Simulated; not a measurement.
# P4Eu4Au4, PBE: a self-consistent calculation at fixed positions

Program: an electronic-structure code (development build), plane waves with its own PAW datasets. The cell is a slab in vacuum. It was generated, and needn't be a real material.

## Input

Lengths are in Å, energies in eV and positions fractional. Keys for the starting density, mixing and convergence are left out.

```yaml
crystal:
  lattice:
    - [11.038071, 0.0, 0.0]
    - [0.066681, -4.246635, 0.0]
    - [0.0, 0.0, 14.519275]
  atoms:
    - { symbol: P, position: [0.173764, 0.752045, 0.063248] }
    - { symbol: P, position: [0.947479, 0.247128, 0.250977] }
    - { symbol: P, position: [0.602165, 0.745677, 0.13212] }
    - { symbol: P, position: [0.365708, 0.215816, 0.312491] }
    - { symbol: Eu, position: [0.885239, 0.754901, 0.093316] }
    - { symbol: Eu, position: [0.649359, 0.210556, 0.285382] }
    - { symbol: Eu, position: [0.383144, 0.232159, 0.094999] }
    - { symbol: Eu, position: [0.158922, 0.725526, 0.283399] }
    - { symbol: Au, position: [0.674458, 0.233186, 0.063693] }
    - { symbol: Au, position: [0.448315, 0.722854, 0.25329] }
    - { symbol: Au, position: [0.095423, 0.241493, 0.130137] }
    - { symbol: Au, position: [0.872243, 0.712251, 0.317469] }
kpoints:
  mp_grid: { grid: [2, 4, 1], shift: [0.0, 0.5, 0.0] }
magnetization:
  spin_polarized: false
scf:
  occupations: { method: fermi_dirac }
  lower_state_search: "off"
hamiltonian:
  pseudopotentials: { kind: paw }
  xc: pbe
basis:
  ecutwfc: 420
```

## Result

- Free energy: -90665.9628 eV per cell, -7555.4969 eV per atom (its zero depends on the PAW datasets)
- Energy extrapolated to zero smearing: -90664.1575 eV per cell
- Valence electrons: 164
- k-points at the start of the run: 4
- Spin: not polarised

Electrons near each atom are the smooth valence density's integral over a sphere (radii in Å: P 1.39, Eu 1.40, Au 1.40). The spheres may overlap, only waves up to 11 Å⁻¹ are summed, and the values aren't ionic charges.

| Atom | Electrons |
|---|---|
| P 1 | 4.45 |
| P 2 | 4.71 |
| P 3 | 4.66 |
| P 4 | 4.50 |
| Eu 5 | 14.69 |
| Eu 6 | 14.70 |
| Eu 7 | 14.68 |
| Eu 8 | 14.69 |
| Au 9 | 17.90 |
| Au 10 | 18.04 |
| Au 11 | 18.04 |
| Au 12 | 17.91 |

Long-wave Fourier components of the smooth valence density, as the integral over the cell of the density times exp(-iG·r), in electrons:

| h k l | d, Å | Re | Im |
|---|---|---|---|
| 0 0 1 | 14.519 | 47.9 | -121 |
| 1 0 0 | 11.037 | 1.20 | 9.23 |
| 1 0 1 | 8.786 | 1.83 | 1.05 |
| 1 0 -1 | 8.786 | -3.99 | 2.70 |
| 0 0 2 | 7.260 | -38.6 | -35.6 |
| 1 0 2 | 6.065 | -3.47 | 6.53 |
| 1 0 -2 | 6.065 | 8.35 | 7.91 |
| 2 0 0 | 5.518 | 3.34 | -1.20 |
| 2 0 1 | 5.158 | -0.55 | -15.8 |
| 2 0 -1 | 5.158 | -2.06 | -0.80 |
| 0 0 3 | 4.840 | 21.5 | -9.46 |
| 1 0 3 | 4.432 | 5.06 | 6.39 |
| 1 0 -3 | 4.432 | -10.2 | 27.8 |
| 2 0 2 | 4.393 | -21.1 | -7.01 |

This state isn't known to be the ground state. Spin polarisation was switched off, and a magnetic state may lie much lower.
